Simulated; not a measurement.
# GdB2Dy2, PBE +U with spin-orbit coupling: a self-consistent calculation at fixed positions

Program: an electronic-structure code (development build), plane waves with its own PAW datasets. The cell is a crystal's, with a point defect. It was generated, and needn't be a real material.

## Input

Lengths are in Å, energies in eV and positions fractional. Keys for the starting density, mixing and convergence are left out.

```yaml
crystal:
  lattice:
    - [6.358625, 0.161071, 0.092627]
    - [-3.039821, 5.446409, -0.136971]
    - [0.050993, -0.05763, 3.465148]
  atoms:
    - { symbol: Gd, position: [0.009552, 0.978074, 0.038555], spin: 7, spin_axis: [0.01471, -0.01663, 0.99975] }
    - { symbol: B, position: [0.363079, 0.694238, 0.965857] }
    - { symbol: B, position: [0.654152, 0.335515, 0.021277] }
    - { symbol: Dy, position: [0.481769, 0.479265, 0.506267], spin: -5, spin_axis: [0.01471, -0.01663, 0.99975] }
    - { symbol: Dy, position: [0.986457, 0.47374, 0.470801], spin: 5, spin_axis: [0.01471, -0.01663, 0.99975] }
kpoints:
  mp_grid: { grid: [3, 3, 5], shift: [0.5, 0.5, 0.0] }
magnetization:
  noncollinear: true
  spin_orbit: true
scf:
  occupations: { method: methfessel_paxton, width: 0.0179 }
hamiltonian:
  pseudopotentials: { kind: paw_fr }
  xc: pbe
  hubbard:
    projectors: all-electron-ortho-atomic
    sites:
      - { species: Dy, l: f, u: 6.2, j: 0.47 }
      - { species: Gd, l: f, u: 5.85, j: 0.77 }
basis:
  ecutwfc: 420
```

## Result

- Free energy: -30884.2630 eV per cell, -6176.8526 eV per atom (its zero depends on the PAW datasets)
- Energy extrapolated to zero smearing: -30884.2630 eV per cell
- Valence electrons: 64
- k-points at the start of the run: 45
- Spin: spinor wavefunctions
- Total spin moment of the cell: about (1.4, -4.5, 5.0) μB

Electrons near each atom are the smooth valence density's integral over a sphere (radii in Å: Gd 1.40, B 1.15, Dy 1.40). The spheres may overlap, only waves up to 11 Å⁻¹ are summed, and the values aren't ionic charges. The spin moments are the program's own, under a smooth weight round each atom that overlaps its neighbours', so an atom can show some of a neighbour's spin and they needn't add up to the total.

| Atom | Electrons | Spin moment (x, y, z), μB |
|---|---|---|
| Gd 1 | 15.62 | 2.59, -4.78, 4.03 |
| B 2 | 2.37 | -0.03, 0.05, -0.04 |
| B 3 | 2.54 | -0.04, 0.05, -0.03 |
| Dy 4 | 18.01 | -0.99, 3.01, -3.35 |
| Dy 5 | 17.87 | -0.28, -2.39, 3.91 |

Eigenvalues of the Hubbard occupation matrices (spin and orbital together):

- Gd 1 4f: 0.00 0.00 0.00 0.00 0.00 0.00 0.00 1.00 1.00 1.00 1.00 1.00 1.00 1.00
- Dy 4 4f: 0.00 0.00 0.00 0.01 0.01 0.99 0.99 1.00 1.00 1.00 1.00 1.00 1.00 1.00
- Dy 5 4f: 0.00 0.00 0.00 0.01 0.01 1.00 1.00 1.00 1.00 1.00 1.00 1.00 1.00 1.00

Long-wave Fourier components of the smooth valence density, as its integral over the cell times exp(-iG·r), in electrons:

| h k l | d, Å | Re | Im |
|---|---|---|---|
| 1 0 0 | 5.631 | 11.8 | -1.21 |
| 0 1 0 | 5.519 | -21.0 | -2.79 |
| 1 -1 0 | 5.386 | 12.2 | -1.91 |
| 0 0 1 | 3.462 | -12.7 | -4.55 |
| 1 1 0 | 3.257 | 14.0 | 0.35 |
| 2 -1 0 | 3.175 | -12.3 | -4.20 |
| 1 -2 0 | 3.115 | 12.6 | -4.33 |
| 0 1 -1 | 2.979 | 33.3 | 5.68 |
| 1 -1 1 | 2.971 | 7.64 | -2.54 |
| 1 0 1 | 2.962 | 9.00 | -5.28 |
| 1 0 -1 | 2.937 | 7.97 | 5.14 |
| 0 1 1 | 2.889 | 31.8 | 4.27 |
| 1 -1 -1 | 2.858 | 8.94 | -3.02 |
| 2 0 0 | 2.815 | 32.5 | 3.51 |

This state isn't known to be the ground state. An open f shell has many self-consistent states, and a run often ends in a higher one.
